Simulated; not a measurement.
# Zr4As4, r2SCAN: a self-consistent calculation at fixed positions

Program: an electronic-structure code (development build), plane waves with its own PAW datasets. The cell is a known structure type with other elements put in, at an estimated volume, with no exact symmetry. It was generated, and needn't be a real material.

## Input

Lengths are in Å, energies in eV and positions fractional. Keys for the starting density, mixing and convergence are left out.

```yaml
crystal:
  lattice:
    - [1.8906933, 3.427773, 0.01955795]
    - [-1.89500645, 3.43026305, -0.03017509]
    - [0.16822193, -0.02073209, 13.0797753]
  atoms:
    - { symbol: Zr, position: [0.33762, 0.335314, 0.116619] }
    - { symbol: Zr, position: [0.658265, 0.665252, 0.614932] }
    - { symbol: Zr, position: [0.350348, 0.309747, 0.386346] }
    - { symbol: Zr, position: [0.659018, 0.66456, 0.882482] }
    - { symbol: As, position: [0.992402, 0.006233, 0.999255] }
    - { symbol: As, position: [0.987447, 0.002909, 0.494977] }
    - { symbol: As, position: [0.667748, 0.672172, 0.247724] }
    - { symbol: As, position: [0.335784, 0.342718, 0.752514] }
kpoints:
  mp_grid: { grid: [5, 5, 2], shift: [0.5, 0.0, 0.0] }
magnetization:
  spin_polarized: false
scf:
  occupations: { method: methfessel_paxton, width: 0.0231 }
  lower_state_search: "off"
hamiltonian:
  pseudopotentials: { kind: paw }
  xc: r2scan
basis:
  ecutwfc: 500
```

## Result

- Free energy: -36248.8402 eV per cell, -4531.1050 eV per atom (its zero depends on the PAW datasets)
- Energy extrapolated to zero smearing: -36248.8403 eV per cell
- Valence electrons: 108
- k-points at the start of the run: 26
- Spin: not polarised

Electrons near each atom are the smooth valence density's integral over a sphere (radii in Å: Zr 1.40, As 1.40). The spheres may overlap, only waves up to 11 Å⁻¹ are summed, and the values aren't ionic charges.

| Atom | Electrons |
|---|---|
| Zr 1 | 9.97 |
| Zr 2 | 9.92 |
| Zr 3 | 10.00 |
| Zr 4 | 9.97 |
| As 5 | 14.49 |
| As 6 | 14.54 |
| As 7 | 14.26 |
| As 8 | 14.27 |

Long-wave Fourier components of the smooth valence density, as its integral over the cell times exp(-iG·r), in electrons:

| h k l | d, Å | Re | Im |
|---|---|---|---|
| 0 0 1 | 13.076 | 0.18 | -0.28 |
| 0 0 2 | 6.538 | 4.63 | 1.02 |
| 0 0 3 | 4.359 | -1.77 | -1.19 |
| 1 1 0 | 3.429 | -1.48 | 0.98 |
| 1 1 -1 | 3.319 | 3.73 | -1.61 |
| 0 1 0 | 3.315 | -1.81 | -0.57 |
| 1 1 1 | 3.314 | -3.16 | 0.89 |
| 1 0 0 | 3.312 | -3.72 | 1.61 |
| 0 0 4 | 3.269 | 17.7 | 1.56 |
| 0 1 -1 | 3.232 | -4.16 | 1.90 |
| 1 0 1 | 3.227 | 4.49 | -0.93 |
| 0 1 1 | 3.195 | 2.62 | -1.64 |
| 1 0 -1 | 3.194 | -3.97 | -0.12 |
| 1 1 -2 | 3.041 | 29.2 | -0.10 |

This state isn't known to be the ground state.
